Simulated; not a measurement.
# Ni2P2Tm, PBE: a self-consistent calculation at fixed positions

Program: an electronic-structure code (development build), plane waves with its own PAW datasets. The cell matches entry 1538584 of the Crystallography Open Database, at 1.040 times its volume per atom.

## Input

Lengths are in Å, energies in eV and positions fractional. Keys for the starting density, mixing and convergence are left out.

```yaml
crystal:
  lattice:
    - [-1.93688534, 1.93688534, 4.71681991]
    - [1.93688534, -1.93688534, 4.71681991]
    - [1.93688534, 1.93688534, -4.71681991]
  atoms:
    - { symbol: Ni, position: [0.75, 0.25, 0.5] }
    - { symbol: Ni, position: [0.25, 0.75, 0.5] }
    - { symbol: P, position: [0.375, 0.375, 0.0] }
    - { symbol: P, position: [0.625, 0.625, 0.0] }
    - { symbol: Tm, position: [0.0, 0.0, 0.0] }
kpoints:
  mp_grid: { grid: [5, 5, 7], shift: [0.0, 0.0, 0.0] }
magnetization:
  spin_polarized: true
scf:
  occupations: { method: gaussian, width: 0.0349 }
hamiltonian:
  pseudopotentials: { kind: paw }
  xc: pbe
basis:
  ecutwfc: 420
```

## Result

- Free energy: -26107.1997 eV per cell, -5221.4399 eV per atom (its zero depends on the PAW datasets)
- Energy extrapolated to zero smearing: -26107.1977 eV per cell
- Valence electrons: 69
- k-points at the start of the run: 54
- Spin: collinear
- Total spin moment of the cell: about 1.4 μB

Electrons near each atom are the smooth valence density's integral over a sphere (radii in Å: Ni 1.38, P 1.39, Tm 1.40). The spheres may overlap, only waves up to 11 Å⁻¹ are summed, and the values aren't ionic charges. The spin moments are the program's own, from other spheres that don't overlap.

| Atom | Electrons | Spin moment, μB |
|---|---|---|
| Ni 1 | 18.19 | 0.02 |
| Ni 2 | 18.19 | 0.02 |
| P 3 | 4.99 | 0.00 |
| P 4 | 4.99 | 0.00 |
| Tm 5 | 21.00 | 1.36 |

Long-wave Fourier components of the smooth valence density, as its integral over the cell times exp(-iG·r), in electrons:

| h k l | d, Å | Re | Im |
|---|---|---|---|
| 1 1 -1 | 4.717 | -12.6 | 0.00 |
| 1 0 -1 | 3.583 | 13.8 | 0.00 |
| 0 1 0 | 3.583 | 13.8 | 0.00 |
| 0 1 -1 | 3.583 | 13.8 | 0.00 |
| 1 0 0 | 3.583 | 13.8 | 0.00 |
| 1 -1 0 | 2.739 | -8.36 | 0.00 |
| 0 0 1 | 2.739 | -8.36 | 0.00 |
| 1 2 -2 | 2.441 | 15.1 | 0.00 |
| 1 2 -1 | 2.441 | 15.1 | 0.00 |
| 2 1 -2 | 2.441 | 15.1 | 0.00 |
| 2 1 -1 | 2.441 | 15.1 | 0.00 |
| 0 2 -1 | 2.369 | 37.2 | 0.00 |
| 1 1 -2 | 2.369 | 37.2 | 0.00 |
| 2 0 -1 | 2.369 | 37.2 | 0.00 |

This state isn't known to be the ground state. An open f shell has many self-consistent states, and a run often ends in a higher one.
